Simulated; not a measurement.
# Cl2Mo, r2SCAN: a self-consistent calculation at fixed positions

Program: an electronic-structure code (development build), plane waves with its own PAW datasets. The cell is a known structure type with other elements put in, at an estimated volume. It was generated, and needn't be a real material.

## Input

Lengths are in Å, energies in eV and positions fractional. Keys for the starting density, mixing and convergence are left out.

```yaml
crystal:
  lattice:
    - [3.38333402, 0.0, 0.0]
    - [-1.69166701, 2.93005548, 0.0]
    - [-1.69166701, 0.97668516, 6.46254916]
  atoms:
    - { symbol: Cl, position: [0.421, 0.579, 0.263] }
    - { symbol: Mo, position: [0.0, 0.0, 0.0] }
    - { symbol: Cl, position: [0.246, 0.754, 0.738] }
kpoints:
  mp_grid: { grid: [6, 6, 3], shift: [0.5, 0.5, 0.5] }
magnetization:
  spin_polarized: false
scf:
  occupations: { method: fermi_dirac }
  lower_state_search: "off"
hamiltonian:
  pseudopotentials: { kind: paw }
  xc: r2scan
basis:
  ecutwfc: 500
```

## Result

- Free energy: -7135.6361 eV per cell, -2378.5454 eV per atom (its zero depends on the PAW datasets)
- Energy extrapolated to zero smearing: -7135.5808 eV per cell
- Valence electrons: 28
- k-points at the start of the run: 33
- Spin: not polarised

Electrons near each atom are the smooth valence density's integral over a sphere (radii in Å: Cl 1.28, Mo 1.40). The spheres may overlap, only waves up to 11 Å⁻¹ are summed, and the values aren't ionic charges.

| Atom | Electrons |
|---|---|
| Cl 1 | 6.26 |
| Mo 2 | 12.33 |
| Cl 3 | 6.26 |

Long-wave Fourier components of the smooth valence density, as the integral over the cell of the density times exp(-iG·r), in electrons:

| h k l | d, Å | Re | Im |
|---|---|---|---|
| 0 0 1 | 6.463 | 11.1 | 0.00 |
| 0 0 2 | 3.231 | 0.81 | 0.05 |
| 0 1 0 | 2.897 | 4.52 | 4.84 |
| 1 0 0 | 2.897 | 4.52 | -4.84 |
| 1 -1 -1 | 2.897 | 4.52 | 4.84 |
| 0 1 1 | 2.805 | 5.66 | 2.46 |
| 1 0 -1 | 2.805 | 5.66 | -2.46 |
| 1 -1 0 | 2.805 | 5.66 | 2.45 |
| 0 1 -1 | 2.507 | 7.67 | -2.60 |
| 1 0 1 | 2.507 | 7.67 | 2.60 |
| 1 -1 -2 | 2.507 | 7.66 | -2.60 |
| 0 1 2 | 2.338 | 7.59 | -3.52 |
| 1 0 -2 | 2.338 | 7.59 | 3.52 |
| 1 -1 1 | 2.338 | 7.59 | -3.52 |

This state isn't known to be the ground state.
